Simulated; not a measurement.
# Ga2Te4Pb, PBE: a self-consistent calculation at fixed positions

Program: an electronic-structure code (development build), plane waves with its own PAW datasets. The cell is a known structure type with other elements put in, at an estimated volume. It was generated, and needn't be a real material.

## Input

Lengths are in Å, energies in eV and positions fractional. Keys for the starting density, mixing and convergence are left out.

```yaml
crystal:
  lattice:
    - [0.0, 6.209518, 0.0]
    - [6.209518, 0.0, 0.0]
    - [3.104759, 3.104759, -6.262264]
  atoms:
    - { symbol: Ga, position: [0.75, 0.25, 0.5] }
    - { symbol: Te, position: [0.375, 0.375, 0.75] }
    - { symbol: Te, position: [0.625, 0.125, 0.25] }
    - { symbol: Te, position: [0.875, 0.875, 0.75] }
    - { symbol: Te, position: [0.125, 0.625, 0.25] }
    - { symbol: Pb, position: [0.0, 0.0, 0.0] }
    - { symbol: Ga, position: [0.5, 0.5, 0.0] }
kpoints:
  mp_grid: { grid: [3, 3, 3], shift: [0.0, 0.0, 0.5] }
magnetization:
  spin_polarized: false
scf:
  occupations: { method: fermi_dirac, width: 0.1 }
  lower_state_search: "off"
hamiltonian:
  pseudopotentials: { kind: paw }
  xc: pbe
basis:
  ecutwfc: 420
```

## Result

- Free energy: -47391.8772 eV per cell, -6770.2682 eV per atom (its zero depends on the PAW datasets)
- Energy extrapolated to zero smearing: -47391.8166 eV per cell
- Valence electrons: 104
- k-points at the start of the run: 6
- Spin: not polarised

Electrons near each atom are the smooth valence density's integral over a sphere (radii in Å: Ga 1.40, Te 1.40, Pb 1.40). The spheres may overlap, only waves up to 11 Å⁻¹ are summed, and the values aren't ionic charges.

| Atom | Electrons |
|---|---|
| Ga 1 | 11.93 |
| Te 2 | 14.15 |
| Te 3 | 14.15 |
| Te 4 | 14.15 |
| Te 5 | 14.15 |
| Pb 6 | 12.31 |
| Ga 7 | 11.95 |

Long-wave Fourier components of the smooth valence density, as its integral over the cell times exp(-iG·r), in electrons:

| h k l | d, Å | Re | Im |
|---|---|---|---|
| 0 0 1 | 6.262 | 11.7 | 0.00 |
| 0 1 0 | 5.563 | -0.12 | -11.3 |
| 0 1 1 | 5.563 | -0.12 | 11.3 |
| 1 0 0 | 5.563 | -0.12 | 11.3 |
| 1 0 1 | 5.563 | -0.12 | -11.3 |
| 1 1 1 | 4.391 | 9.95 | 0.00 |
| 1 -1 0 | 4.391 | 9.95 | 0.00 |
| 1 1 0 | 3.595 | 28.6 | 43.3 |
| 1 1 2 | 3.595 | 28.6 | -43.3 |
| 1 -1 1 | 3.595 | 28.6 | 43.3 |
| 1 -1 -1 | 3.595 | 28.6 | -43.3 |
| 0 1 2 | 3.465 | -1.14 | -9.55 |
| 0 1 -1 | 3.465 | -1.14 | 9.55 |
| 1 0 2 | 3.465 | -1.14 | 9.55 |

This state isn't known to be the ground state.
